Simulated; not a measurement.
# Ni6C2, PBE: a self-consistent calculation at fixed positions

Program: an electronic-structure code (development build), plane waves with its own PAW datasets. The cell is strained, with displaced atoms. It was generated, and needn't be a real material.

## Input

Lengths are in Å, energies in eV and positions fractional. Keys for the starting density, mixing and convergence are left out.

```yaml
crystal:
  lattice:
    - [4.686263, 0.078863, 0.030525]
    - [-2.274834, 3.732683, 0.006519]
    - [-2.291492, 1.24173, 4.285058]
  atoms:
    - { symbol: Ni, position: [0.578738, 0.754555, 0.756543] }
    - { symbol: Ni, position: [0.24463, 0.093391, 0.748311] }
    - { symbol: Ni, position: [0.901658, 0.413819, 0.754757] }
    - { symbol: Ni, position: [0.428215, 0.264375, 0.237725] }
    - { symbol: Ni, position: [0.746114, 0.871289, 0.279775] }
    - { symbol: Ni, position: [0.110014, 0.577201, 0.224149] }
    - { symbol: C, position: [0.968244, 0.020294, 0.984684] }
    - { symbol: C, position: [0.504592, 0.49134, 0.493903] }
kpoints:
  mp_grid: { grid: [5, 5, 4], shift: [0.0, 0.5, 0.0] }
magnetization:
  spin_polarized: false
scf:
  occupations: { method: fermi_dirac, width: 0.0663 }
  lower_state_search: "off"
hamiltonian:
  pseudopotentials: { kind: paw }
  xc: pbe
basis:
  ecutwfc: 420
```

## Result

- Free energy: -35538.3792 eV per cell, -4442.2974 eV per atom (its zero depends on the PAW datasets)
- Energy extrapolated to zero smearing: -35538.3438 eV per cell
- Valence electrons: 116
- k-points at the start of the run: 51
- Spin: not polarised

Electrons near each atom are the smooth valence density's integral over a sphere (radii in Å: Ni 1.38, C 1.06). The spheres may overlap, only waves up to 11 Å⁻¹ are summed, and the values aren't ionic charges.

| Atom | Electrons |
|---|---|
| Ni 1 | 18.45 |
| Ni 2 | 18.35 |
| Ni 3 | 18.79 |
| Ni 4 | 18.44 |
| Ni 5 | 18.75 |
| Ni 6 | 18.26 |
| C 7 | 4.40 |
| C 8 | 4.68 |

Long-wave Fourier components of the smooth valence density, as its integral over the cell times exp(-iG·r), in electrons:

| h k l | d, Å | Re | Im |
|---|---|---|---|
| 0 0 1 | 4.293 | 1.74 | 0.67 |
| 1 0 0 | 3.876 | -2.86 | 0.35 |
| 1 -1 -1 | 3.743 | -4.65 | 2.27 |
| 0 1 0 | 3.608 | -4.15 | 1.33 |
| 1 0 -1 | 3.398 | 7.81 | -5.75 |
| 1 -1 0 | 3.355 | 8.96 | 1.47 |
| 0 1 1 | 3.269 | 4.13 | 2.82 |
| 1 0 1 | 2.539 | 2.50 | -1.19 |
| 1 -1 -2 | 2.481 | 5.22 | -5.74 |
| 0 1 -1 | 2.435 | -3.41 | -5.19 |
| 2 -1 -1 | 2.342 | -42.6 | 3.08 |
| 1 1 0 | 2.248 | -30.1 | -1.03 |
| 1 -2 -1 | 2.183 | -19.3 | 1.04 |
| 1 -1 1 | 2.157 | -2.71 | -2.97 |

This state isn't known to be the ground state.
